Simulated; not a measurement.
# Co2Sc4, r2SCAN: a self-consistent calculation at fixed positions

Program: an electronic-structure code (development build), plane waves with its own PAW datasets. The cell is strained, with displaced atoms. It was generated, and needn't be a real material.

## Input

Lengths are in Å, energies in eV and positions fractional. Keys for the starting density, mixing and convergence are left out.

```yaml
crystal:
  lattice:
    - [-3.223419, 3.259796, 2.875036]
    - [3.258014, -3.251381, 2.904752]
    - [3.195451, 3.223412, -2.865484]
  atoms:
    - { symbol: Co, position: [0.256924, 0.232927, 0.987375] }
    - { symbol: Co, position: [0.759874, 0.762801, 0.027291] }
    - { symbol: Sc, position: [0.671998, 0.187768, 0.864177] }
    - { symbol: Sc, position: [0.152738, 0.331276, 0.518279] }
    - { symbol: Sc, position: [0.319239, 0.825486, 0.200285] }
    - { symbol: Sc, position: [0.850186, 0.688793, 0.505683] }
kpoints:
  mp_grid: { grid: [4, 4, 4], shift: [0.5, 0.0, 0.5] }
magnetization:
  spin_polarized: false
scf:
  occupations: { method: fermi_dirac }
  lower_state_search: "off"
hamiltonian:
  pseudopotentials: { kind: paw }
  xc: r2scan
basis:
  ecutwfc: 500
```

## Result

- Free energy: -18825.7571 eV per cell, -3137.6262 eV per atom (its zero depends on the PAW datasets)
- Energy extrapolated to zero smearing: -18825.6507 eV per cell
- Valence electrons: 78
- k-points at the start of the run: 32
- Spin: not polarised

Electrons near each atom are the smooth valence density's integral over a sphere (radii in Å: Co 1.39, Sc 1.40). The spheres may overlap, only waves up to 11 Å⁻¹ are summed, and the values aren't ionic charges.

| Atom | Electrons |
|---|---|
| Co 1 | 16.58 |
| Co 2 | 16.57 |
| Sc 3 | 9.48 |
| Sc 4 | 9.45 |
| Sc 5 | 9.42 |
| Sc 6 | 9.49 |

Long-wave Fourier components of the smooth valence density, as its integral over the cell times exp(-iG·r), in electrons:

| h k l | d, Å | Re | Im |
|---|---|---|---|
| 1 -1 0 | 4.593 | 21.0 | -2.73 |
| 0 0 1 | 4.554 | 20.9 | -1.76 |
| 0 1 0 | 4.331 | 2.56 | 0.20 |
| 1 0 0 | 4.321 | 2.50 | -0.30 |
| 0 1 -1 | 4.308 | -3.87 | -1.52 |
| 1 0 -1 | 4.279 | -4.53 | 1.44 |
| 1 -1 1 | 3.241 | 13.0 | -1.98 |
| 1 -1 -1 | 3.227 | 13.1 | -3.17 |
| 1 1 -1 | 2.890 | -1.22 | 2.11 |
| 1 -2 0 | 2.601 | -11.1 | -2.07 |
| 1 -2 1 | 2.600 | 18.7 | -0.33 |
| 2 -1 0 | 2.594 | 14.4 | 1.18 |
| 1 0 1 | 2.591 | -13.6 | 2.08 |
| 0 1 1 | 2.589 | 20.7 | -3.50 |

This state isn't known to be the ground state.
